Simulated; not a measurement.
# I6C2H2, a composed functional: a self-consistent calculation at fixed positions

Program: an electronic-structure code (development build), plane waves with its own PAW datasets. The cell is a known structure type with other elements put in, at an estimated volume. It was generated, and needn't be a real material.

## Input

Lengths are in Å, energies in eV and positions fractional. Keys for the starting density, mixing and convergence are left out.

```yaml
crystal:
  lattice:
    - [6.974158, 0.0, 0.0]
    - [-3.487079, 6.039803, 0.0]
    - [0.0, 0.0, 7.901298]
  atoms:
    - { symbol: I, position: [0.69166, 0.63432, 0.0] }
    - { symbol: I, position: [0.05734, 0.69166, 0.5] }
    - { symbol: I, position: [0.36568, 0.05734, 0.0] }
    - { symbol: I, position: [0.30834, 0.36568, 0.5] }
    - { symbol: I, position: [0.94266, 0.30834, 0.0] }
    - { symbol: I, position: [0.63432, 0.94266, 0.5] }
    - { symbol: C, position: [0.6667, 0.3333, 0.08] }
    - { symbol: C, position: [0.3334, 0.6667, 0.58] }
    - { symbol: H, position: [0.6667, 0.3333, 0.231] }
    - { symbol: H, position: [0.3334, 0.6667, 0.731] }
kpoints:
  mp_grid: { grid: [3, 3, 3], shift: [0.0, 0.0, 0.0] }
magnetization:
  spin_polarized: false
scf:
  occupations: { method: fermi_dirac }
  lower_state_search: "off"
hamiltonian:
  pseudopotentials: { kind: paw }
  xc: { exchange: { pbe: 0.32, rpbe: 0.68 }, correlation: pbe }
basis:
  ecutwfc: 420
```

## Result

- Free energy: -45646.9844 eV per cell, -4564.6984 eV per atom (its zero depends on the PAW datasets)
- Energy extrapolated to zero smearing: -45646.9844 eV per cell
- Valence electrons: 112
- k-points at the start of the run: 14
- Spin: not polarised

Electrons near each atom are the smooth valence density's integral over a sphere (radii in Å: I 1.40, C 1.06, H 0.66). The spheres may overlap, only waves up to 11 Å⁻¹ are summed, and the values aren't ionic charges.

| Atom | Electrons |
|---|---|
| I 1 | 15.15 |
| I 2 | 15.15 |
| I 3 | 15.15 |
| I 4 | 15.15 |
| I 5 | 15.15 |
| I 6 | 15.15 |
| C 7 | 3.91 |
| C 8 | 3.91 |
| H 9 | 0.76 |
| H 10 | 0.76 |

Long-wave Fourier components of the smooth valence density, as its integral over the cell times exp(-iG·r), in electrons:

| h k l | d, Å | Re | Im |
|---|---|---|---|
| 0 1 0 | 6.040 | -6.82 | 0.00 |
| 1 0 0 | 6.040 | -6.82 | 0.00 |
| 1 -1 0 | 6.040 | -6.82 | 0.00 |
| 0 1 1 | 4.798 | -3.86 | -19.5 |
| 0 1 -1 | 4.798 | 3.86 | -19.5 |
| 1 0 1 | 4.798 | 3.86 | 19.5 |
| 1 0 -1 | 4.798 | -3.85 | 19.5 |
| 1 -1 1 | 4.798 | -3.86 | -19.5 |
| 1 -1 -1 | 4.798 | 3.85 | -19.5 |
| 0 0 2 | 3.951 | 74.8 | -5.44 |
| 1 1 0 | 3.487 | -24.2 | 0.00 |
| 1 -2 0 | 3.487 | -24.2 | 0.00 |
| 2 -1 0 | 3.487 | -24.2 | 0.00 |
| 0 1 2 | 3.306 | -2.61 | 2.15 |

This state isn't known to be the ground state.
